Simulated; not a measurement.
# Be4Au4, PBE: a self-consistent calculation at fixed positions

Program: an electronic-structure code (development build), plane waves with its own PAW datasets. The cell is a known structure type with other elements put in, then strained and with its atoms displaced. It was generated, and needn't be a real material.

## Input

Lengths are in Å, energies in eV and positions fractional. Keys for the starting density, mixing and convergence are left out.

```yaml
crystal:
  lattice:
    - [3.073821, 4.598227, -0.023732]
    - [3.039455, -4.575328, -0.058058]
    - [0.059267, -0.016575, -4.426727]
  atoms:
    - { symbol: Be, position: [0.366601, 0.636105, 0.744727] }
    - { symbol: Be, position: [0.64005, 0.373369, 0.244004] }
    - { symbol: Au, position: [0.311526, 0.139904, 0.744192] }
    - { symbol: Au, position: [0.695181, 0.878436, 0.263444] }
    - { symbol: Au, position: [0.129151, 0.297653, 0.248224] }
    - { symbol: Au, position: [0.877122, 0.699609, 0.755239] }
    - { symbol: Be, position: [0.8022, 0.174653, 0.760493] }
    - { symbol: Be, position: [0.183202, 0.816074, 0.247989] }
kpoints:
  mp_grid: { grid: [4, 4, 4], shift: [0.0, 0.5, 0.0] }
magnetization:
  spin_polarized: false
scf:
  occupations: { method: fermi_dirac }
  lower_state_search: "off"
hamiltonian:
  pseudopotentials: { kind: paw }
  xc: pbe
basis:
  ecutwfc: 420
```

## Result

- Free energy: -52966.7581 eV per cell, -6620.8448 eV per atom (its zero depends on the PAW datasets)
- Energy extrapolated to zero smearing: -52966.7127 eV per cell
- Valence electrons: 84
- k-points at the start of the run: 32
- Spin: not polarised

Electrons near each atom are the smooth valence density's integral over a sphere (radii in Å: Be 1.31, Au 1.40). The spheres may overlap, only waves up to 11 Å⁻¹ are summed, and the values aren't ionic charges.

| Atom | Electrons |
|---|---|
| Be 1 | 1.40 |
| Be 2 | 1.40 |
| Au 3 | 17.91 |
| Au 4 | 17.91 |
| Au 5 | 17.91 |
| Au 6 | 17.88 |
| Be 7 | 1.49 |
| Be 8 | 1.46 |

Long-wave Fourier components of the smooth valence density, as its integral over the cell times exp(-iG·r), in electrons:

| h k l | d, Å | Re | Im |
|---|---|---|---|
| 1 0 0 | 5.104 | 10.2 | -0.12 |
| 0 1 0 | 5.068 | 11.3 | -1.25 |
| 1 -1 0 | 4.587 | 25.8 | 0.06 |
| 0 0 1 | 4.425 | -1.06 | 0.04 |
| 0 1 1 | 3.378 | -6.74 | -1.40 |
| 1 0 1 | 3.374 | 6.38 | -0.56 |
| 1 0 -1 | 3.314 | -4.39 | -0.08 |
| 0 1 -1 | 3.291 | 4.20 | 0.99 |
| 1 -1 -1 | 3.197 | -42.4 | -1.00 |
| 1 -1 1 | 3.173 | 41.3 | -0.65 |
| 1 1 0 | 3.056 | -41.2 | 2.01 |
| 2 -1 0 | 2.743 | -0.96 | -1.38 |
| 1 -2 0 | 2.726 | -0.80 | 2.73 |
| 2 0 0 | 2.552 | -15.4 | 0.59 |

This state isn't known to be the ground state.
